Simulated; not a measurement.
# Pt4Si4Nd2, r2SCAN +U: a self-consistent calculation at fixed positions

Program: an electronic-structure code (development build), plane waves with its own PAW datasets. The cell matches entry 1538221 of the Crystallography Open Database, at 1.037 times its volume per atom.

## Input

Lengths are in Å, energies in eV and positions fractional. Keys for the starting density, mixing and convergence are left out.

```yaml
crystal:
  lattice:
    - [0.0, 4.28487844, 0.0]
    - [2.14243922, -2.14243922, 4.95028474]
    - [-4.28487844, 0.0, 9.90056947]
  atoms:
    - { symbol: Pt, position: [0.125, 0.25, 0.625] }
    - { symbol: Pt, position: [0.625, 0.25, 0.125] }
    - { symbol: Pt, position: [0.375, 0.75, 0.875] }
    - { symbol: Pt, position: [0.875, 0.75, 0.375] }
    - { symbol: Si, position: [0.1875, 0.375, 0.1875] }
    - { symbol: Si, position: [0.6875, 0.375, 0.6875] }
    - { symbol: Si, position: [0.3125, 0.625, 0.3125] }
    - { symbol: Si, position: [0.8125, 0.625, 0.8125] }
    - { symbol: Nd, position: [0.0, 0.0, 0.0], spin: 3.0 }
    - { symbol: Nd, position: [0.5, 0.0, 0.5], spin: -3.0 }
kpoints:
  mp_grid: { grid: [5, 5, 3], shift: [0.0, 0.0, 0.0] }
magnetization:
  spin_polarized: true
scf:
  occupations: { method: gaussian, width: 0.2577 }
hamiltonian:
  pseudopotentials: { kind: paw }
  xc: r2scan
  hubbard:
    projectors: all-electron-ortho-atomic
    sites: [{ species: Nd, l: f, u_eff: 3.15 }]
basis:
  ecutwfc: 500
```

## Result

- Free energy: -67404.2292 eV per cell, -6740.4229 eV per atom (its zero depends on the PAW datasets)
- Energy extrapolated to zero smearing: -67404.1473 eV per cell
- Valence electrons: 116
- k-points at the start of the run: 38 (the crystal's symmetry wasn't imposed)
- Spin: collinear
- Total spin moment of the cell: about 0.0 μB

Electrons near each atom are the smooth valence density's integral over a sphere (radii in Å: Pt 1.40, Si 1.40, Nd 1.40). The spheres may overlap, only waves up to 11 Å⁻¹ are summed, and the values aren't ionic charges. The spin moments are the program's own, from other spheres that don't overlap.

| Atom | Electrons | Spin moment, μB |
|---|---|---|
| Pt 1 | 17.22 | 0.00 |
| Pt 2 | 17.22 | 0.00 |
| Pt 3 | 17.22 | 0.00 |
| Pt 4 | 17.22 | 0.00 |
| Si 5 | 3.70 | 0.00 |
| Si 6 | 3.70 | 0.00 |
| Si 7 | 3.70 | 0.00 |
| Si 8 | 3.70 | 0.00 |
| Nd 9 | 11.42 | 3.08 |
| Nd 10 | 11.42 | -3.08 |

Long-wave Fourier components of the smooth valence density, as the integral over the cell of the density times exp(-iG·r), in electrons:

| h k l | d, Å | Re | Im |
|---|---|---|---|
| 0 1 2 | 4.950 | -38.9 | 0.00 |
| 0 1 0 | 3.932 | 11.8 | 0.00 |
| 1 0 1 | 3.932 | 11.8 | 0.00 |
| 1 -1 -1 | 3.932 | 11.8 | 0.00 |
| 0 0 2 | 3.932 | 11.8 | 0.00 |
| 1 0 -1 | 3.030 | -26.7 | 0.00 |
| 1 -1 1 | 3.030 | -26.7 | 0.00 |
| 0 2 2 | 2.615 | 12.4 | 0.00 |
| 1 1 3 | 2.615 | 12.4 | 0.00 |
| 1 -2 -3 | 2.615 | 12.4 | 0.00 |
| 0 1 4 | 2.615 | 12.4 | 0.00 |
| 1 1 1 | 2.584 | 47.6 | 0.00 |
| 1 -2 -1 | 2.584 | 47.6 | 0.00 |
| 1 0 3 | 2.584 | 47.6 | 0.00 |

This state isn't known to be the ground state. An open f shell has many self-consistent states, and a run often ends in a higher one.
